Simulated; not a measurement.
# F3PdSr2, HSE06: a self-consistent calculation at fixed positions

Program: an electronic-structure code (development build), plane waves with its own PAW datasets. The cell is a known structure type with other elements put in, then strained and with its atoms displaced. It was generated, and needn't be a real material.

## Input

Lengths are in Å, energies in eV and positions fractional. Keys for the starting density, mixing and convergence are left out.

```yaml
crystal:
  lattice:
    - [0.0291, 3.52666, 0.05463]
    - [4.08188, 0.032767, -0.001992]
    - [2.058701, 1.680556, -6.688306]
  atoms:
    - { symbol: F, position: [0.00316, 0.524758, 0.000201] }
    - { symbol: Pd, position: [0.022611, 0.987979, 0.004194], spin: 1.0 }
    - { symbol: F, position: [0.17588, 0.1663, 0.680977] }
    - { symbol: F, position: [0.802455, 0.845822, 0.313198] }
    - { symbol: Sr, position: [0.346943, 0.336167, 0.300926] }
    - { symbol: Sr, position: [0.645234, 0.643117, 0.70219] }
kpoints:
  mp_grid: { grid: [3, 3, 2], shift: [0, 0, 0] }
magnetization:
  spin_polarized: true
scf:
  occupations: { method: fermi_dirac, width: 0.0184 }
hamiltonian:
  pseudopotentials: { kind: paw }
  xc: hse06
basis:
  ecutwfc: 420
```

## Result

The hybrid ran on the mesh above. Its free energy and density were then corrected to a 5×5×3 mesh, by adding the change that a PBE run showed between the two meshes.

- Free energy: -16496.0205 eV per cell, -2749.3368 eV per atom (its zero depends on the PAW datasets)
- Valence electrons: 59
- k-points at the start of the run: 10
- Spin: collinear
- Total spin moment of the cell: about 0.4 μB

Electrons near each atom are the smooth valence density's integral over a sphere (radii in Å: F 0.96, Pd 1.40, Sr 1.40). The spheres may overlap, only waves up to 11 Å⁻¹ are summed, and the values aren't ionic charges. The spin moments are the program's own, from other spheres that don't overlap.

| Atom | Electrons | Spin moment, μB |
|---|---|---|
| F 1 | 6.83 | 0.02 |
| Pd 2 | 17.73 | 0.00 |
| F 3 | 6.75 | 0.03 |
| F 4 | 6.76 | 0.03 |
| Sr 5 | 8.05 | 0.06 |
| Sr 6 | 8.05 | 0.07 |

Long-wave Fourier components of the smooth valence density, as its integral over the cell times exp(-iG·r), in electrons:

| h k l | d, Å | Re | Im |
|---|---|---|---|
| 0 0 1 | 6.712 | 12.8 | -0.49 |
| 0 1 1 | 3.906 | 7.52 | 1.06 |
| 0 1 0 | 3.904 | 7.68 | 1.29 |
| 1 0 0 | 3.435 | 16.7 | -1.84 |
| 1 0 1 | 3.385 | 20.1 | -1.66 |
| 0 0 2 | 3.356 | 2.32 | -0.81 |
| 0 1 2 | 3.018 | 4.43 | 1.55 |
| 0 1 -1 | 3.014 | 4.44 | 3.30 |
| 1 0 -1 | 2.811 | 13.8 | -1.65 |
| 1 0 2 | 2.729 | 13.8 | -3.22 |
| 1 1 1 | 2.690 | 23.7 | 1.00 |
| 1 -1 0 | 2.647 | 23.1 | -2.21 |
| 1 1 0 | 2.516 | -2.89 | -0.22 |
| 1 -1 -1 | 2.482 | -2.52 | -2.96 |

This state isn't known to be the ground state.
